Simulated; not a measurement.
# S2Au4Se4, a composed functional: a self-consistent calculation at fixed positions

Program: an electronic-structure code (development build), plane waves with its own PAW datasets. The cell is a known structure type with other elements put in, at an estimated volume. It was generated, and needn't be a real material.

## Input

Lengths are in Å, energies in eV and positions fractional. Keys for the starting density, mixing and convergence are left out.

```yaml
crystal:
  lattice:
    - [0.0, 6.351575, 0.0]
    - [6.351575, 0.0, 0.0]
    - [3.175788, 3.175788, -6.355432]
  atoms:
    - { symbol: S, position: [0.375, 0.625, 0.75] }
    - { symbol: S, position: [0.625, 0.375, 0.25] }
    - { symbol: Au, position: [0.0, 0.5, 0.5] }
    - { symbol: Au, position: [0.5, 0.0, 0.0] }
    - { symbol: Au, position: [0.0, 0.0, 0.5] }
    - { symbol: Au, position: [0.0, 0.0, 0.0] }
    - { symbol: Se, position: [0.1303, 0.3803, 0.2394] }
    - { symbol: Se, position: [0.3803, 0.1303, 0.7394] }
    - { symbol: Se, position: [0.8697, 0.6197, 0.7606] }
    - { symbol: Se, position: [0.6197, 0.8697, 0.2606] }
kpoints:
  mp_grid: { grid: [3, 3, 3], shift: [0.0, 0.0, 0.0] }
magnetization:
  spin_polarized: false
scf:
  occupations: { method: fermi_dirac }
  lower_state_search: "off"
hamiltonian:
  pseudopotentials: { kind: paw }
  xc:
    exchange: { pbe: { weight: 1.0, kappa: 0.79, mu: 0.275 } }
    correlation: pbe
basis:
  ecutwfc: 420
```

## Result

- Free energy: -76747.5292 eV per cell, -7674.7529 eV per atom (its zero depends on the PAW datasets)
- Energy extrapolated to zero smearing: -76747.3867 eV per cell
- Valence electrons: 152
- k-points at the start of the run: 6
- Spin: not polarised

Electrons near each atom are the smooth valence density's integral over a sphere (radii in Å: S 1.32, Au 1.40, Se 1.40). The spheres may overlap, only waves up to 11 Å⁻¹ are summed, and the values aren't ionic charges.

| Atom | Electrons |
|---|---|
| S 1 | 4.84 |
| S 2 | 4.84 |
| Au 3 | 18.01 |
| Au 4 | 18.01 |
| Au 5 | 18.01 |
| Au 6 | 18.01 |
| Se 7 | 15.16 |
| Se 8 | 15.16 |
| Se 9 | 15.16 |
| Se 10 | 15.16 |

Long-wave Fourier components of the smooth valence density, as its integral over the cell times exp(-iG·r), in electrons:

| h k l | d, Å | Re | Im |
|---|---|---|---|
| 0 1 0 | 5.682 | 24.8 | 0.00 |
| 0 1 1 | 5.682 | 24.8 | 0.00 |
| 1 0 1 | 5.682 | -24.8 | 0.00 |
| 1 0 0 | 5.682 | 24.8 | 0.00 |
| 1 1 2 | 3.668 | 41.3 | 0.00 |
| 1 1 0 | 3.668 | -41.3 | 0.00 |
| 1 -1 1 | 3.668 | 41.3 | 0.00 |
| 1 -1 -1 | 3.668 | -41.3 | 0.00 |
| 0 1 2 | 3.525 | 27.6 | 0.00 |
| 0 1 -1 | 3.525 | 27.6 | 0.00 |
| 1 0 2 | 3.525 | 27.6 | 0.00 |
| 1 0 -1 | 3.525 | -27.6 | 0.00 |
| 0 0 2 | 3.178 | -0.78 | 0.00 |
| 0 2 1 | 3.176 | 50.2 | 0.00 |

This state isn't known to be the ground state.
